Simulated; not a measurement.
# GaNi2Ho, RPBE: a self-consistent calculation at fixed positions

Program: an electronic-structure code (development build), plane waves with its own PAW datasets. The cell is disordered. It was generated, and needn't be a real material.

## Input

Lengths are in Å, energies in eV and positions fractional. Keys for the starting density, mixing and convergence are left out.

```yaml
crystal:
  lattice:
    - [3.914476, -0.253113, -0.422024]
    - [0.262774, 4.333359, -0.435697]
    - [-0.039802, 0.096733, 4.046036]
  atoms:
    - { symbol: Ga, position: [0.821264, 0.154987, 0.246443] }
    - { symbol: Ni, position: [0.38031, 0.834202, 0.343272] }
    - { symbol: Ni, position: [0.856636, 0.645488, 0.106142] }
    - { symbol: Ho, position: [0.316575, 0.356658, 0.741841] }
kpoints:
  mp_grid: { grid: [5, 4, 5], shift: [0.5, 0.5, 0.5] }
magnetization:
  spin_polarized: false
scf:
  occupations: { method: fermi_dirac, width: 0.0136 }
  lower_state_search: "off"
hamiltonian:
  pseudopotentials: { kind: paw }
  xc: rpbe
basis:
  ecutwfc: 420
```

## Result

- Free energy: -26805.8907 eV per cell, -6701.4727 eV per atom (its zero depends on the PAW datasets)
- Energy extrapolated to zero smearing: -26805.8741 eV per cell
- Valence electrons: 70
- k-points at the start of the run: 50
- Spin: not polarised

Electrons near each atom are the smooth valence density's integral over a sphere (radii in Å: Ga 1.40, Ni 1.38, Ho 1.40). The spheres may overlap, only waves up to 11 Å⁻¹ are summed, and the values aren't ionic charges.

| Atom | Electrons |
|---|---|
| Ga 1 | 12.46 |
| Ni 2 | 17.76 |
| Ni 3 | 17.93 |
| Ho 4 | 19.11 |

Long-wave Fourier components of the smooth valence density, as its integral over the cell times exp(-iG·r), in electrons:

| h k l | d, Å | Re | Im |
|---|---|---|---|
| 0 1 0 | 4.350 | -5.94 | 4.00 |
| 0 0 1 | 4.007 | 2.96 | -16.6 |
| 1 0 0 | 3.918 | -3.61 | -3.63 |
| 0 1 -1 | 3.067 | -29.7 | 16.7 |
| 1 0 -1 | 2.983 | -6.87 | 20.7 |
| 1 -1 0 | 2.915 | -1.24 | 1.80 |
| 1 1 0 | 2.908 | -7.85 | 0.18 |
| 0 1 1 | 2.841 | 9.36 | -11.3 |
| 1 0 1 | 2.649 | 29.5 | 7.59 |
| 1 1 -1 | 2.526 | 8.63 | 14.4 |
| 1 -1 -1 | 2.399 | 8.27 | -33.8 |
| 1 -1 1 | 2.317 | 7.38 | 11.5 |
| 1 1 1 | 2.212 | -27.2 | -1.59 |
| 0 2 0 | 2.175 | -13.3 | 2.30 |

This state isn't known to be the ground state.
